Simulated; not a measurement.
# In2P4Se8Br2, a composed functional: a self-consistent calculation at fixed positions

Program: an electronic-structure code (development build), plane waves with its own PAW datasets. The cell is a known structure type with other elements put in, then strained and with its atoms displaced. It was generated, and needn't be a real material.

## Input

Lengths are in Å, energies in eV and positions fractional. Keys for the starting density, mixing and convergence are left out.

```yaml
crystal:
  lattice:
    - [-0.034813, 3.873132, -0.014973]
    - [10.144596, -2.026913, 0.017255]
    - [-4.664052, 2.017319, -10.246254]
  atoms:
    - { symbol: In, position: [0.379369, 0.112775, 0.437646] }
    - { symbol: In, position: [0.622023, 0.879198, 0.576739] }
    - { symbol: P, position: [0.002835, 0.31765, 0.223588] }
    - { symbol: P, position: [0.907809, 0.685747, 0.771239] }
    - { symbol: P, position: [0.325042, 0.704314, 0.098596] }
    - { symbol: P, position: [0.729561, 0.304246, 0.894855] }
    - { symbol: Se, position: [0.158101, 0.072816, 0.641507] }
    - { symbol: Se, position: [0.786454, 0.933045, 0.337631] }
    - { symbol: Se, position: [0.662128, 0.496701, 0.124814] }
    - { symbol: Se, position: [0.331391, 0.483236, 0.853695] }
    - { symbol: Se, position: [0.469424, 0.120765, 0.210992] }
    - { symbol: Se, position: [0.492767, 0.860741, 0.785708] }
    - { symbol: Se, position: [0.057752, 0.152688, 0.976324] }
    - { symbol: Se, position: [0.913621, 0.831372, 0.041235] }
    - { symbol: Br, position: [0.919901, 0.296649, 0.516345] }
    - { symbol: Br, position: [0.120419, 0.679619, 0.466842] }
kpoints:
  mp_grid: { grid: [5, 2, 2], shift: [0.5, 0.5, 0.0] }
magnetization:
  spin_polarized: false
scf:
  occupations: { method: fermi_dirac, width: 0.1188 }
  lower_state_search: "off"
hamiltonian:
  pseudopotentials: { kind: paw }
  xc: { exchange: rpw86, correlation: lda }
basis:
  ecutwfc: 420
```

## Result

- Free energy: -64580.4986 eV per cell, -4036.2812 eV per atom (its zero depends on the PAW datasets)
- Energy extrapolated to zero smearing: -64580.4731 eV per cell
- Valence electrons: 188
- k-points at the start of the run: 10
- Spin: not polarised

Electrons near each atom are the smooth valence density's integral over a sphere (radii in Å: In 1.40, P 1.39, Se 1.40, Br 1.40). The spheres may overlap, only waves up to 11 Å⁻¹ are summed, and the values aren't ionic charges.

| Atom | Electrons |
|---|---|
| In 1 | 11.76 |
| In 2 | 11.60 |
| P 3 | 3.97 |
| P 4 | 4.00 |
| P 5 | 4.06 |
| P 6 | 4.01 |
| Se 7 | 15.20 |
| Se 8 | 15.16 |
| Se 9 | 14.84 |
| Se 10 | 14.79 |
| Se 11 | 14.93 |
| Se 12 | 15.03 |
| Se 13 | 14.80 |
| Se 14 | 14.85 |
| Br 15 | 6.21 |
| Br 16 | 6.13 |

Long-wave Fourier components of the smooth valence density, as its integral over the cell times exp(-iG·r), in electrons:

| h k l | d, Å | Re | Im |
|---|---|---|---|
| 0 0 1 | 10.234 | 13.3 | -0.94 |
| 0 1 0 | 9.217 | 41.2 | -0.25 |
| 0 1 -1 | 8.930 | -16.9 | 4.20 |
| 0 1 1 | 5.764 | -38.4 | -2.77 |
| 0 1 -2 | 5.555 | -2.10 | -0.09 |
| 0 0 2 | 5.117 | 6.36 | -5.23 |
| 0 2 -1 | 5.059 | 9.74 | 5.92 |
| 0 2 0 | 4.609 | 16.2 | 0.64 |
| 0 2 -2 | 4.465 | -11.3 | -7.69 |
| 0 1 2 | 3.849 | 1.57 | -6.11 |
| 1 -1 1 | 3.800 | -5.64 | -0.10 |
| 1 0 0 | 3.769 | -8.54 | 1.27 |
| 0 1 -3 | 3.743 | 12.5 | -5.80 |
| 1 -1 0 | 3.675 | 24.2 | 4.58 |

This state isn't known to be the ground state.
